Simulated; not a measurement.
# Mo2Al2B2, r2SCAN0: a self-consistent calculation at fixed positions

Program: an electronic-structure code (development build), plane waves with its own PAW datasets. The cell is strained, with displaced atoms. It was generated, and needn't be a real material.

## Input

Lengths are in Å, energies in eV and positions fractional. Keys for the starting density, mixing and convergence are left out.

```yaml
crystal:
  lattice:
    - [3.128278, -0.047383, -0.028915]
    - [1.667253, -6.81467, 0.034426]
    - [0.027966, 0.021726, -2.987713]
  atoms:
    - { symbol: Mo, position: [0.424561, 0.171039, 0.737535] }
    - { symbol: Mo, position: [0.600459, 0.830554, 0.260943] }
    - { symbol: Al, position: [0.218199, 0.609288, 0.74996] }
    - { symbol: Al, position: [0.809037, 0.407586, 0.228565] }
    - { symbol: B, position: [0.952716, 0.071198, 0.25271] }
    - { symbol: B, position: [0.038173, 0.929779, 0.752306] }
kpoints:
  mp_grid: { grid: [4, 2, 4], shift: [0, 0, 0] }
magnetization:
  spin_polarized: false
scf:
  occupations: { method: fermi_dirac }
hamiltonian:
  pseudopotentials: { kind: paw }
  xc: r2scan0
basis:
  ecutwfc: 500
```

## Result

The hybrid ran on the mesh above. Its free energy and density were then corrected to a 6×3×6 mesh, by adding the change that an r2SCAN run showed between the two meshes.

- Free energy: -11328.8090 eV per cell, -1888.1348 eV per atom (its zero depends on the PAW datasets)
- Valence electrons: 40
- k-points at the start of the run: 20
- Spin: not polarised

Electrons near each atom are the smooth valence density's integral over a sphere (radii in Å: Mo 1.40, Al 1.40, B 1.15). The spheres may overlap, only waves up to 11 Å⁻¹ are summed, and the values aren't ionic charges.

| Atom | Electrons |
|---|---|
| Mo 1 | 13.33 |
| Mo 2 | 13.39 |
| Al 3 | 2.81 |
| Al 4 | 2.69 |
| B 5 | 3.60 |
| B 6 | 3.63 |

Long-wave Fourier components of the smooth valence density, as the integral over the cell of the density times exp(-iG·r), in electrons:

| h k l | d, Å | Re | Im |
|---|---|---|---|
| 0 1 0 | 6.788 | 12.9 | 0.12 |
| 0 2 0 | 3.394 | -6.85 | 0.02 |
| 1 1 0 | 3.068 | -10.5 | 1.20 |
| 1 0 0 | 3.027 | -10.3 | 1.13 |
| 0 0 1 | 2.987 | -1.07 | 0.00 |
| 0 1 -1 | 2.749 | -11.4 | 0.09 |
| 0 1 1 | 2.719 | 10.2 | 0.01 |
| 1 2 0 | 2.610 | 1.66 | 0.11 |
| 1 -1 0 | 2.537 | 1.93 | 0.02 |
| 0 3 0 | 2.263 | -10.1 | 0.14 |
| 0 2 -1 | 2.259 | -7.24 | 0.14 |
| 0 2 1 | 2.226 | 7.85 | -0.01 |
| 1 1 1 | 2.156 | -4.36 | 0.35 |
| 1 0 1 | 2.150 | 5.97 | -0.40 |

This state isn't known to be the ground state.
